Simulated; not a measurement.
# Zn12Er, a composed functional: a self-consistent calculation at fixed positions

Program: an electronic-structure code (development build), plane waves with its own PAW datasets. The cell is a crystal's, with a point defect. It was generated, and needn't be a real material.

## Input

Lengths are in Å, energies in eV and positions fractional. Keys for the starting density, mixing and convergence are left out.

```yaml
crystal:
  lattice:
    - [-0.019026, -0.025163, 5.438937]
    - [4.4426, -4.441885, 2.724697]
    - [4.515182, 4.495442, -2.757108]
  atoms:
    - { symbol: Zn, position: [0.994111, 0.971079, 0.980587] }
    - { symbol: Zn, position: [0.476934, 0.997124, 0.516056] }
    - { symbol: Zn, position: [0.484797, 0.500954, 0.975743] }
    - { symbol: Zn, position: [0.95887, 0.015285, 0.477861] }
    - { symbol: Er, position: [0.996403, 0.512162, 0.994627] }
    - { symbol: Zn, position: [0.521482, 0.786308, 0.764623] }
    - { symbol: Zn, position: [0.235481, 0.213445, 0.754419] }
    - { symbol: Zn, position: [0.513022, 0.208333, 0.194603] }
    - { symbol: Zn, position: [0.75395, 0.762895, 0.237131] }
    - { symbol: Zn, position: [0.036304, 0.319695, 0.386287] }
    - { symbol: Zn, position: [0.336754, 0.653547, 0.336198] }
    - { symbol: Zn, position: [0.016182, 0.633169, 0.645677] }
    - { symbol: Zn, position: [0.662604, 0.363189, 0.66285] }
kpoints:
  mp_grid: { grid: [4, 3, 3], shift: [0.5, 0.0, 0.0] }
magnetization:
  spin_polarized: false
scf:
  occupations: { method: fermi_dirac }
  lower_state_search: "off"
hamiltonian:
  pseudopotentials: { kind: paw }
  xc: { exchange: { rpbe: 0.26, rpw86: 0.74 }, correlation: pbesol }
basis:
  ecutwfc: 420
```

## Result

- Free energy: -52321.8417 eV per cell, -4024.7571 eV per atom (its zero depends on the PAW datasets)
- Energy extrapolated to zero smearing: -52321.5333 eV per cell
- Valence electrons: 166
- k-points at the start of the run: 18
- Spin: not polarised

Electrons near each atom are the smooth valence density's integral over a sphere (radii in Å: Zn 1.40, Er 1.40). The spheres may overlap, only waves up to 11 Å⁻¹ are summed, and the values aren't ionic charges.

| Atom | Electrons |
|---|---|
| Zn 1 | 10.91 |
| Zn 2 | 11.42 |
| Zn 3 | 11.42 |
| Zn 4 | 11.44 |
| Er 5 | 20.50 |
| Zn 6 | 11.42 |
| Zn 7 | 11.49 |
| Zn 8 | 11.29 |
| Zn 9 | 11.33 |
| Zn 10 | 11.33 |
| Zn 11 | 11.20 |
| Zn 12 | 11.30 |
| Zn 13 | 11.28 |

Long-wave Fourier components of the smooth valence density, as its integral over the cell times exp(-iG·r), in electrons:

| h k l | d, Å | Re | Im |
|---|---|---|---|
| 0 0 1 | 6.356 | -0.57 | 5.34 |
| 0 1 0 | 6.280 | -14.7 | 1.95 |
| 1 0 -1 | 4.663 | 1.23 | 2.36 |
| 1 1 -1 | 4.662 | -15.6 | 10.7 |
| 1 1 0 | 4.634 | -15.3 | 1.63 |
| 1 0 0 | 4.623 | 8.30 | -0.16 |
| 0 1 1 | 4.479 | -20.7 | 0.92 |
| 0 1 -1 | 4.456 | -25.0 | 7.42 |
| 1 0 -2 | 3.250 | 16.7 | -9.62 |
| 1 1 -2 | 3.245 | -2.86 | -4.60 |
| 1 1 1 | 3.217 | 9.98 | 4.88 |
| 1 -1 -1 | 3.216 | 1.03 | -7.08 |
| 1 2 -1 | 3.215 | 12.9 | 5.72 |
| 1 2 0 | 3.210 | 5.65 | -2.09 |

This state isn't known to be the ground state.
